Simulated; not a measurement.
# Li, a composed functional: a self-consistent calculation at fixed positions

Program: an electronic-structure code (development build), plane waves with its own PAW datasets. The system is an isolated atom, molecule or cluster in a periodic box.

## Input

Lengths are in Å, energies in eV and positions fractional. Keys for the starting density, mixing and convergence are left out.

```yaml
crystal:
  lattice:
    - [11.436461, 0.0, 0.0]
    - [0.0, 9.862259, 0.0]
    - [0.0, 0.0, 9.810884]
  atoms:
    - { symbol: Li, position: [0.387275, 0.653186, 0.695736] }
kpoints:
  mp_grid: { grid: [1, 1, 1], shift: [0.0, 0.0, 0.0] }
magnetization:
  spin_polarized: false
scf:
  occupations: { method: fermi_dirac }
  lower_state_search: "off"
hamiltonian:
  pseudopotentials: { kind: paw }
  xc: { exchange: rpw86, correlation: lda }
basis:
  ecutwfc: 420
```

## Result

- Free energy: -207.2646 eV per cell, -207.2646 eV per atom (its zero depends on the PAW datasets)
- Energy extrapolated to zero smearing: -207.1952 eV per cell
- Valence electrons: 3
- k-points at the start of the run: 1
- Spin: not polarised

Electrons near each atom are the smooth valence density's integral over a sphere (radii in Å: Li 1.40). The spheres may overlap, only waves up to 11 Å⁻¹ are summed, and the values aren't ionic charges.

| Atom | Electrons |
|---|---|
| Li 1 | 2.23 |

Long-wave Fourier components of the smooth valence density, as its integral over the cell times exp(-iG·r), in electrons:

| h k l | d, Å | Re | Im |
|---|---|---|---|
| 1 0 0 | 11.437 | -2.10 | -1.80 |
| 0 1 0 | 9.862 | -1.54 | 2.21 |
| 0 0 1 | 9.811 | -0.90 | 2.53 |
| 1 1 0 | 7.469 | 2.44 | -0.64 |
| 1 -1 0 | 7.469 | -0.25 | 2.51 |
| 1 0 1 | 7.446 | 2.19 | -1.26 |
| 1 0 -1 | 7.446 | -0.91 | 2.35 |
| 0 1 1 | 6.955 | -1.44 | -2.01 |
| 0 1 -1 | 6.955 | 2.38 | 0.65 |
| 1 1 1 | 5.943 | -0.20 | 2.34 |
| 1 1 -1 | 5.943 | -1.32 | -1.94 |
| 1 -1 1 | 5.943 | -2.12 | -1.00 |
| 1 -1 -1 | 5.943 | 2.28 | -0.56 |
| 2 0 0 | 5.718 | 0.36 | 2.29 |

This state isn't known to be the ground state.
